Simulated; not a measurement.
# Mn2Au2Sb2, PBE: a self-consistent calculation at fixed positions

Program: an electronic-structure code (development build), plane waves with its own PAW datasets. The cell is strained, with displaced atoms. It was generated, and needn't be a real material.

## Input

Lengths are in Å, energies in eV and positions fractional. Keys for the starting density, mixing and convergence are left out.

```yaml
crystal:
  lattice:
    - [-3.21024, 0.047069, 3.140283]
    - [3.285837, -0.01573, 3.21588]
    - [-0.062799, 6.153301, 0.031338]
  atoms:
    - { symbol: Mn, position: [0.046383, 0.975091, 0.456748] }
    - { symbol: Mn, position: [0.584735, 0.508441, 0.95211] }
    - { symbol: Au, position: [0.986662, 0.529759, 0.260445] }
    - { symbol: Au, position: [0.443107, 0.003377, 0.736752] }
    - { symbol: Sb, position: [0.067091, 0.979656, 0.971756] }
    - { symbol: Sb, position: [0.499835, 0.503404, 0.46465] }
kpoints:
  mp_grid: { grid: [4, 4, 3], shift: [0.0, 0.5, 0.0] }
magnetization:
  spin_polarized: false
scf:
  occupations: { method: fermi_dirac }
  lower_state_search: "off"
hamiltonian:
  pseudopotentials: { kind: paw }
  xc: pbe
basis:
  ecutwfc: 420
```

## Result

- Free energy: -47058.2050 eV per cell, -7843.0342 eV per atom (its zero depends on the PAW datasets)
- Energy extrapolated to zero smearing: -47057.9211 eV per cell
- Valence electrons: 98
- k-points at the start of the run: 24
- Spin: not polarised

Electrons near each atom are the smooth valence density's integral over a sphere (radii in Å: Mn 1.40, Au 1.40, Sb 1.40). The spheres may overlap, only waves up to 11 Å⁻¹ are summed, and the values aren't ionic charges.

| Atom | Electrons |
|---|---|
| Mn 1 | 14.38 |
| Mn 2 | 14.13 |
| Au 3 | 18.16 |
| Au 4 | 18.29 |
| Sb 5 | 13.42 |
| Sb 6 | 13.20 |

Long-wave Fourier components of the smooth valence density, as its integral over the cell times exp(-iG·r), in electrons:

| h k l | d, Å | Re | Im |
|---|---|---|---|
| 0 0 1 | 6.152 | -2.47 | -0.21 |
| 0 1 0 | 4.596 | 0.05 | 6.89 |
| 1 0 0 | 4.489 | 1.12 | -5.96 |
| 0 1 -1 | 3.694 | -5.20 | -24.7 |
| 0 1 1 | 3.671 | 0.64 | 24.1 |
| 1 0 1 | 3.663 | 3.11 | -23.1 |
| 1 0 -1 | 3.590 | -4.84 | 32.8 |
| 1 -1 0 | 3.247 | 13.3 | -22.5 |
| 1 1 0 | 3.177 | 13.9 | -13.1 |
| 0 0 2 | 3.076 | 10.7 | 18.1 |
| 1 -1 1 | 2.896 | 2.40 | -4.19 |
| 1 -1 -1 | 2.848 | -1.95 | -4.18 |
| 1 1 1 | 2.835 | 6.19 | -6.04 |
| 1 1 -1 | 2.811 | -6.76 | -5.90 |

This state isn't known to be the ground state.
